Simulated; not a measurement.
# PdHgCl6Cs2, r2SCAN: a self-consistent calculation at fixed positions

Program: an electronic-structure code (development build), plane waves with its own PAW datasets. The cell is strained, with displaced atoms. It was generated, and needn't be a real material.

## Input

Lengths are in Å, energies in eV and positions fractional. Keys for the starting density, mixing and convergence are left out.

```yaml
crystal:
  lattice:
    - [-0.049668, 7.360562, 0.015021]
    - [7.3476, -0.049668, -0.010014]
    - [3.656292, 3.644458, -5.372384]
  atoms:
    - { symbol: Pd, position: [0.999402, 0.986872, 0.005832] }
    - { symbol: Hg, position: [0.518108, 0.525854, 0.991289] }
    - { symbol: Cl, position: [0.286603, 0.299203, 0.424342] }
    - { symbol: Cl, position: [0.765072, 0.715607, 0.517606] }
    - { symbol: Cs, position: [0.726148, 0.262217, 0.500112] }
    - { symbol: Cs, position: [0.264713, 0.75096, 0.476849] }
    - { symbol: Cl, position: [0.202975, 0.230266, 0.991524] }
    - { symbol: Cl, position: [0.207615, 0.798287, 0.973802] }
    - { symbol: Cl, position: [0.760829, 0.75642, 0.012691] }
    - { symbol: Cl, position: [0.786865, 0.169663, 0.03407] }
kpoints:
  mp_grid: { grid: [3, 3, 4], shift: [0.0, 0.5, 0.0] }
magnetization:
  spin_polarized: false
scf:
  occupations: { method: fermi_dirac }
  lower_state_search: "off"
hamiltonian:
  pseudopotentials: { kind: paw }
  xc: r2scan
basis:
  ecutwfc: 500
```

## Result

- Free energy: -38699.2396 eV per cell, -3869.9240 eV per atom (its zero depends on the PAW datasets)
- Energy extrapolated to zero smearing: -38699.2391 eV per cell
- Valence electrons: 98
- k-points at the start of the run: 19
- Spin: not polarised

Electrons near each atom are the smooth valence density's integral over a sphere (radii in Å: Pd 1.40, Hg 1.40, Cl 1.28, Cs 1.40). The spheres may overlap, only waves up to 11 Å⁻¹ are summed, and the values aren't ionic charges.

| Atom | Electrons |
|---|---|
| Pd 1 | 17.90 |
| Hg 2 | 18.51 |
| Cl 3 | 6.24 |
| Cl 4 | 6.18 |
| Cs 5 | 6.68 |
| Cs 6 | 6.68 |
| Cl 7 | 6.28 |
| Cl 8 | 6.45 |
| Cl 9 | 6.28 |
| Cl 10 | 6.46 |

Long-wave Fourier components of the smooth valence density, as its integral over the cell times exp(-iG·r), in electrons:

| h k l | d, Å | Re | Im |
|---|---|---|---|
| 1 0 0 | 6.085 | 1.28 | 2.42 |
| 0 1 1 | 6.073 | 3.93 | 2.79 |
| 1 0 1 | 6.061 | 4.45 | 0.75 |
| 0 1 0 | 6.058 | 0.73 | 4.78 |
| 0 0 1 | 5.375 | 32.0 | -2.93 |
| 1 -1 0 | 5.235 | 33.3 | -0.95 |
| 1 1 1 | 5.165 | 31.5 | -4.37 |
| 1 -1 -1 | 3.759 | 28.4 | 3.23 |
| 1 -1 1 | 3.741 | 31.0 | 1.82 |
| 1 1 0 | 3.726 | 27.5 | -1.45 |
| 1 1 2 | 3.722 | 27.8 | -2.92 |
| 2 0 1 | 3.680 | 29.3 | -4.83 |
| 0 2 1 | 3.674 | 27.9 | -3.36 |
| 1 0 -1 | 3.227 | 4.45 | 1.81 |

This state isn't known to be the ground state.
